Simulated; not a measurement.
# Sn, a composed functional: a self-consistent calculation at fixed positions

Program: an electronic-structure code (development build), plane waves with its own PAW datasets. The system is an isolated atom, molecule or cluster in a periodic box.

## Input

Lengths are in Å, energies in eV and positions fractional. Keys for the starting density, mixing and convergence are left out.

```yaml
crystal:
  lattice:
    - [11.638814, 0.0, 0.0]
    - [0.0, 8.608342, 0.0]
    - [0.0, 0.0, 8.629105]
  atoms:
    - { symbol: Sn, position: [0.431091, 0.723763, 0.948479] }
kpoints:
  mp_grid: { grid: [1, 1, 1], shift: [0.0, 0.0, 0.0] }
magnetization:
  spin_polarized: false
scf:
  occupations: { method: fermi_dirac }
  lower_state_search: "off"
hamiltonian:
  pseudopotentials: { kind: paw }
  xc: { exchange: b88, correlation: lyp }
basis:
  ecutwfc: 420
```

## Result

- Free energy: -6037.8312 eV per cell, -6037.8312 eV per atom (its zero depends on the PAW datasets)
- Energy extrapolated to zero smearing: -6037.6404 eV per cell
- Valence electrons: 14
- k-points at the start of the run: 1
- Spin: not polarised

Electrons near each atom are the smooth valence density's integral over a sphere (radii in Å: Sn 1.40). The spheres may overlap, only waves up to 11 Å⁻¹ are summed, and the values aren't ionic charges.

| Atom | Electrons |
|---|---|
| Sn 1 | 11.96 |

Long-wave Fourier components of the smooth valence density, as its integral over the cell times exp(-iG·r), in electrons:

| h k l | d, Å | Re | Im |
|---|---|---|---|
| 1 0 0 | 11.639 | -12.1 | -5.59 |
| 0 0 1 | 8.629 | 12.2 | 4.08 |
| 0 1 0 | 8.608 | -2.11 | 12.7 |
| 1 0 1 | 6.932 | -8.92 | -8.43 |
| 1 0 -1 | 6.932 | -12.2 | -1.34 |
| 1 1 0 | 6.921 | 6.91 | -10.1 |
| 1 -1 0 | 6.921 | -3.25 | 11.8 |
| 0 1 1 | 6.094 | -5.57 | 10.5 |
| 0 1 -1 | 6.094 | 1.88 | 11.7 |
| 2 0 0 | 5.819 | 7.56 | 8.89 |
| 1 1 1 | 5.399 | 9.08 | -6.89 |
| 1 1 -1 | 5.399 | 3.08 | -11.0 |
| 1 -1 1 | 5.399 | -6.36 | 9.46 |
| 1 -1 -1 | 5.399 | 0.63 | 11.4 |

This state isn't known to be the ground state.
